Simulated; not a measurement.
# TlGeS2, a composed functional: a self-consistent calculation at fixed positions

Program: an electronic-structure code (development build), plane waves with its own PAW datasets. The cell is a known structure type with other elements put in, at an estimated volume. It was generated, and needn't be a real material.

## Input

Lengths are in Å, energies in eV and positions fractional. Keys for the starting density, mixing and convergence are left out.

```yaml
crystal:
  lattice:
    - [1.936325, 3.353808, 0.0]
    - [-1.936325, 3.353808, 0.0]
    - [0.0, -2.235872, 6.879513]
  atoms:
    - { symbol: Tl, position: [0.5, 0.5, 0.5] }
    - { symbol: Ge, position: [0.0, 0.0, 0.0] }
    - { symbol: S, position: [0.2624, 0.2624, 0.7872] }
    - { symbol: S, position: [0.7376, 0.7376, 0.2128] }
kpoints:
  mp_grid: { grid: [3, 3, 2], shift: [0, 0, 0] }
magnetization:
  spin_polarized: false
scf:
  occupations: { method: fermi_dirac }
hamiltonian:
  pseudopotentials: { kind: paw }
  xc: { preset: r2scan0, exx: 0.051 }
basis:
  ecutwfc: 500
```

## Result

The hybrid ran on the mesh above. Its free energy and density were then corrected to a 5×5×3 mesh, by adding the change that an r2SCAN run showed between the two meshes.

- Free energy: -17573.1179 eV per cell, -4393.2795 eV per atom (its zero depends on the PAW datasets)
- Valence electrons: 39
- k-points at the start of the run: 8
- Spin: not polarised

Electrons near each atom are the smooth valence density's integral over a sphere (radii in Å: Tl 1.40, Ge 1.40, S 1.32). The spheres may overlap, only waves up to 11 Å⁻¹ are summed, and the values aren't ionic charges.

| Atom | Electrons |
|---|---|
| Tl 1 | 11.19 |
| Ge 2 | 12.54 |
| S 3 | 5.24 |
| S 4 | 5.24 |

Long-wave Fourier components of the smooth valence density, as its integral over the cell times exp(-iG·r), in electrons:

| h k l | d, Å | Re | Im |
|---|---|---|---|
| 0 0 1 | 6.880 | 3.86 | 0.00 |
| 0 0 2 | 3.440 | 12.4 | 0.00 |
| 0 1 0 | 3.310 | 1.96 | 0.00 |
| 1 0 0 | 3.310 | 1.96 | 0.00 |
| 1 1 -1 | 3.310 | 1.95 | 0.00 |
| 0 1 -1 | 3.190 | 11.5 | 0.00 |
| 1 0 -1 | 3.190 | 11.5 | 0.00 |
| 1 1 0 | 3.190 | 11.5 | 0.00 |
| 0 1 1 | 2.812 | 20.1 | 0.00 |
| 1 0 1 | 2.812 | 20.1 | 0.00 |
| 1 1 -2 | 2.812 | 20.1 | 0.00 |
| 0 1 -2 | 2.603 | 1.46 | 0.00 |
| 1 0 -2 | 2.603 | 1.46 | 0.00 |
| 1 1 1 | 2.603 | 1.45 | 0.00 |

This state isn't known to be the ground state.
